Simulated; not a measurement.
# SiF6N2, r2SCAN: a self-consistent calculation at fixed positions

Program: an electronic-structure code (development build), plane waves with its own PAW datasets. The cell is strained, with displaced atoms. It was generated, and needn't be a real material.

## Input

Lengths are in Å, energies in eV and positions fractional. Keys for the starting density, mixing and convergence are left out.

```yaml
crystal:
  lattice:
    - [5.636944, -0.050099, 0.003644]
    - [-2.861859, 4.939298, -0.007813]
    - [0.003018, -0.005729, 4.679039]
  atoms:
    - { symbol: Si, position: [0.007222, 0.993296, 0.96988] }
    - { symbol: F, position: [0.130121, 0.860013, 0.183528] }
    - { symbol: F, position: [0.124615, 0.270138, 0.188403] }
    - { symbol: F, position: [0.733999, 0.86905, 0.198735] }
    - { symbol: F, position: [0.869747, 0.129099, 0.800195] }
    - { symbol: F, position: [0.289185, 0.147683, 0.786405] }
    - { symbol: F, position: [0.862314, 0.711324, 0.812663] }
    - { symbol: "N", position: [0.339473, 0.664179, 0.242351] }
    - { symbol: "N", position: [0.674838, 0.339078, 0.766651] }
kpoints:
  mp_grid: { grid: [4, 4, 4], shift: [0.0, 0.0, 0.0] }
magnetization:
  spin_polarized: false
scf:
  occupations: { method: fermi_dirac }
  lower_state_search: "off"
hamiltonian:
  pseudopotentials: { kind: paw }
  xc: r2scan
basis:
  ecutwfc: 500
```

## Result

- Free energy: -6253.7433 eV per cell, -694.8604 eV per atom (its zero depends on the PAW datasets)
- Energy extrapolated to zero smearing: -6253.7171 eV per cell
- Valence electrons: 56
- k-points at the start of the run: 36
- Spin: not polarised

Electrons near each atom are the smooth valence density's integral over a sphere (radii in Å: Si 1.40, F 0.96, N 1.02). The spheres may overlap, only waves up to 11 Å⁻¹ are summed, and the values aren't ionic charges.

| Atom | Electrons |
|---|---|
| Si 1 | 9.83 |
| F 2 | 6.82 |
| F 3 | 6.76 |
| F 4 | 6.76 |
| F 5 | 6.86 |
| F 6 | 6.80 |
| F 7 | 6.85 |
| N 8 | 3.94 |
| N 9 | 3.98 |

Long-wave Fourier components of the smooth valence density, as its integral over the cell times exp(-iG·r), in electrons:

| h k l | d, Å | Re | Im |
|---|---|---|---|
| 1 -1 0 | 4.927 | 12.9 | -0.25 |
| 0 1 0 | 4.914 | 12.2 | -0.17 |
| 1 0 0 | 4.852 | 13.3 | 0.61 |
| 0 0 1 | 4.679 | 15.3 | 0.63 |
| 1 -1 1 | 3.397 | 17.0 | -0.37 |
| 0 1 -1 | 3.393 | -6.75 | 1.05 |
| 1 -1 -1 | 3.389 | -6.82 | -0.62 |
| 0 1 1 | 3.384 | 16.4 | 0.31 |
| 1 0 -1 | 3.368 | 16.5 | 0.94 |
| 1 0 1 | 3.368 | -4.20 | -0.14 |
| 1 -2 0 | 2.854 | -0.71 | 1.39 |
| 2 -1 0 | 2.818 | -0.24 | 0.80 |
| 1 1 0 | 2.811 | -0.69 | 0.30 |
| 2 -2 0 | 2.463 | -16.3 | 0.93 |

This state isn't known to be the ground state.
